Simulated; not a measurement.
# Ca2PdO3, r2SCAN with spin-orbit coupling: a self-consistent calculation at fixed positions

Program: an electronic-structure code (development build), plane waves with its own PAW datasets. The cell is a known structure type with other elements put in, at an estimated volume. It was generated, and needn't be a real material.

## Input

Lengths are in Å, energies in eV and positions fractional. Keys for the starting density, mixing and convergence are left out.

```yaml
crystal:
  lattice:
    - [0.0, 0.0, 3.617335]
    - [0.0, -3.847226, 0.0]
    - [6.287103, 1.923613, -1.808668]
  atoms:
    - { symbol: Ca, position: [0.3539, 0.3539, 0.7078] }
    - { symbol: Ca, position: [0.6461, 0.6461, 0.2922] }
    - { symbol: Pd, position: [0.0, 0.0, 0.0] }
    - { symbol: O, position: [0.0, 0.5, 0.0] }
    - { symbol: O, position: [0.1519, 0.1519, 0.3038] }
    - { symbol: O, position: [0.8481, 0.8481, 0.6962] }
kpoints:
  mp_grid: { grid: [5, 5, 3], shift: [0.5, 0.0, 0.0] }
magnetization:
  noncollinear: true
  spin_orbit: true
scf:
  occupations: { method: fermi_dirac, width: 0.0603 }
hamiltonian:
  pseudopotentials: { kind: paw_fr }
  xc: r2scan
basis:
  ecutwfc: 500
```

## Result

- Free energy: -12331.5236 eV per cell, -2055.2539 eV per atom (its zero depends on the PAW datasets)
- Energy extrapolated to zero smearing: -12331.5236 eV per cell
- Valence electrons: 56
- k-points at the start of the run: 38
- Spin: spinor wavefunctions, with every site's spin moment under 0.01 μB

Electrons near each atom are the smooth valence density's integral over a sphere (radii in Å: Ca 1.40, Pd 1.40, O 0.95). The spheres may overlap, only waves up to 11 Å⁻¹ are summed, and the values aren't ionic charges.

| Atom | Electrons |
|---|---|
| Ca 1 | 8.38 |
| Ca 2 | 8.38 |
| Pd 3 | 18.18 |
| O 4 | 5.80 |
| O 5 | 5.69 |
| O 6 | 5.69 |

Long-wave Fourier components of the smooth valence density, as its integral over the cell times exp(-iG·r), in electrons:

| h k l | d, Å | Re | Im |
|---|---|---|---|
| 0 0 1 | 6.287 | 13.6 | 0.00 |
| 0 1 0 | 3.679 | 6.17 | 0.00 |
| 0 1 -1 | 3.679 | 6.17 | 0.00 |
| 1 0 0 | 3.476 | 15.7 | 0.00 |
| 1 0 -1 | 3.476 | 15.7 | 0.00 |
| 0 0 2 | 3.144 | -0.73 | 0.00 |
| 0 1 1 | 2.834 | 8.20 | 0.00 |
| 0 1 -2 | 2.834 | 8.20 | 0.00 |
| 1 0 1 | 2.739 | 16.2 | 0.00 |
| 1 0 -2 | 2.739 | 16.2 | 0.00 |
| 1 1 -1 | 2.635 | 24.4 | 0.00 |
| 1 -1 0 | 2.635 | 24.4 | 0.00 |
| 1 1 0 | 2.430 | 0.64 | 0.00 |
| 1 1 -2 | 2.430 | 0.64 | 0.00 |

This state isn't known to be the ground state.
